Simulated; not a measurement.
# ScH, a composed functional: a self-consistent calculation at fixed positions

Program: an electronic-structure code (development build), plane waves with its own PAW datasets. The cell is a known structure type with other elements put in, at an estimated volume. It was generated, and needn't be a real material.

## Input

Lengths are in Å, energies in eV and positions fractional. Keys for the starting density, mixing and convergence are left out.

```yaml
crystal:
  lattice:
    - [0.0, 2.25291, 2.25291]
    - [2.25291, 0.0, 2.25291]
    - [2.25291, 2.25291, 0.0]
  atoms:
    - { symbol: Sc, position: [0.0, 0.0, 0.0] }
    - { symbol: H, position: [0.5, 0.5, 0.5] }
kpoints:
  mp_grid: { grid: [7, 7, 7], shift: [0.0, 0.0, 0.0] }
magnetization:
  spin_polarized: false
scf:
  occupations: { method: gaussian, width: 0.018 }
  lower_state_search: "off"
hamiltonian:
  pseudopotentials: { kind: paw }
  xc: { exchange: pbe, correlation: lyp }
basis:
  ecutwfc: 420
```

## Result

- Free energy: -2153.1001 eV per cell, -1076.5501 eV per atom (its zero depends on the PAW datasets)
- Energy extrapolated to zero smearing: -2153.0995 eV per cell
- Valence electrons: 12
- k-points at the start of the run: 20
- Spin: not polarised

Electrons near each atom are the smooth valence density's integral over a sphere (radii in Å: Sc 1.40, H 0.66). The spheres may overlap, only waves up to 11 Å⁻¹ are summed, and the values aren't ionic charges.

| Atom | Electrons |
|---|---|
| Sc 1 | 9.72 |
| H 2 | 0.68 |

Long-wave Fourier components of the smooth valence density, as its integral over the cell times exp(-iG·r), in electrons:

| h k l | d, Å | Re | Im |
|---|---|---|---|
| 0 0 1 | 2.601 | 4.97 | 0.00 |
| 0 1 0 | 2.601 | 4.97 | 0.00 |
| 1 0 0 | 2.601 | 4.97 | 0.00 |
| 1 1 1 | 2.601 | 4.97 | 0.00 |
| 0 1 1 | 2.253 | 5.31 | 0.00 |
| 1 0 1 | 2.253 | 5.31 | 0.00 |
| 1 1 0 | 2.253 | 5.31 | 0.00 |
| 1 1 2 | 1.593 | 3.10 | 0.00 |
| 1 -1 0 | 1.593 | 3.10 | 0.00 |
| 0 1 -1 | 1.593 | 3.10 | 0.00 |
| 1 0 -1 | 1.593 | 3.10 | 0.00 |
| 1 2 1 | 1.593 | 3.10 | 0.00 |
| 2 1 1 | 1.593 | 3.10 | 0.00 |
| 0 1 2 | 1.359 | 1.60 | 0.00 |

This state isn't known to be the ground state.
